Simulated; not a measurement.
# Al2HgSe4, PBE: a self-consistent calculation at fixed positions

Program: an electronic-structure code (development build), plane waves with its own PAW datasets. The cell matches entry 1537368 of the Crystallography Open Database, at 1.036 times its volume per atom.

## Input

Lengths are in Å, energies in eV and positions fractional. Keys for the starting density, mixing and convergence are left out.

```yaml
crystal:
  lattice:
    - [0.0, 5.775404, 0.0]
    - [5.775404, 0.0, 0.0]
    - [2.887702, 2.887702, -5.433413]
  atoms:
    - { symbol: Al, position: [0.75, 0.25, 0.5] }
    - { symbol: Hg, position: [0.0, 0.0, 0.0] }
    - { symbol: Se, position: [0.403, 0.413, 0.724] }
    - { symbol: Se, position: [0.587, 0.127, 0.276] }
    - { symbol: Se, position: [0.873, 0.863, 0.724] }
    - { symbol: Se, position: [0.137, 0.597, 0.276] }
    - { symbol: Al, position: [0.5, 0.5, 0.0] }
kpoints:
  mp_grid: { grid: [4, 4, 4], shift: [0.0, 0.0, 0.5] }
magnetization:
  spin_polarized: false
scf:
  occupations: { method: fermi_dirac, width: 0.0158 }
  lower_state_search: "off"
hamiltonian:
  pseudopotentials: { kind: paw }
  xc: pbe
basis:
  ecutwfc: 420
```

## Result

- Free energy: -36769.6078 eV per cell, -5252.8011 eV per atom (its zero depends on the PAW datasets)
- Energy extrapolated to zero smearing: -36769.6078 eV per cell
- Valence electrons: 90
- k-points at the start of the run: 12
- Spin: not polarised

Electrons near each atom are the smooth valence density's integral over a sphere (radii in Å: Al 1.40, Hg 1.40, Se 1.40). The spheres may overlap, only waves up to 11 Å⁻¹ are summed, and the values aren't ionic charges.

| Atom | Electrons |
|---|---|
| Al 1 | 2.21 |
| Hg 2 | 18.59 |
| Se 3 | 15.13 |
| Se 4 | 15.13 |
| Se 5 | 15.13 |
| Se 6 | 15.13 |
| Al 7 | 2.25 |

Long-wave Fourier components of the smooth valence density, as its integral over the cell times exp(-iG·r), in electrons:

| h k l | d, Å | Re | Im |
|---|---|---|---|
| 0 0 1 | 5.433 | 7.88 | 0.00 |
| 0 1 0 | 5.100 | 10.6 | -0.25 |
| 0 1 1 | 5.100 | 10.6 | 0.25 |
| 1 0 0 | 5.100 | 10.6 | 0.25 |
| 1 0 1 | 5.100 | 10.6 | -0.25 |
| 1 1 1 | 4.084 | 15.9 | 0.00 |
| 1 -1 0 | 4.084 | 15.9 | 0.00 |
| 1 1 0 | 3.264 | 14.5 | 44.6 |
| 1 1 2 | 3.264 | 14.5 | -44.6 |
| 1 -1 1 | 3.264 | 14.5 | 44.6 |
| 1 -1 -1 | 3.264 | 14.5 | -44.6 |
| 0 1 2 | 3.069 | 17.0 | -1.07 |
| 0 1 -1 | 3.069 | 17.0 | 1.07 |
| 1 0 2 | 3.069 | 17.0 | 1.07 |

This state isn't known to be the ground state.
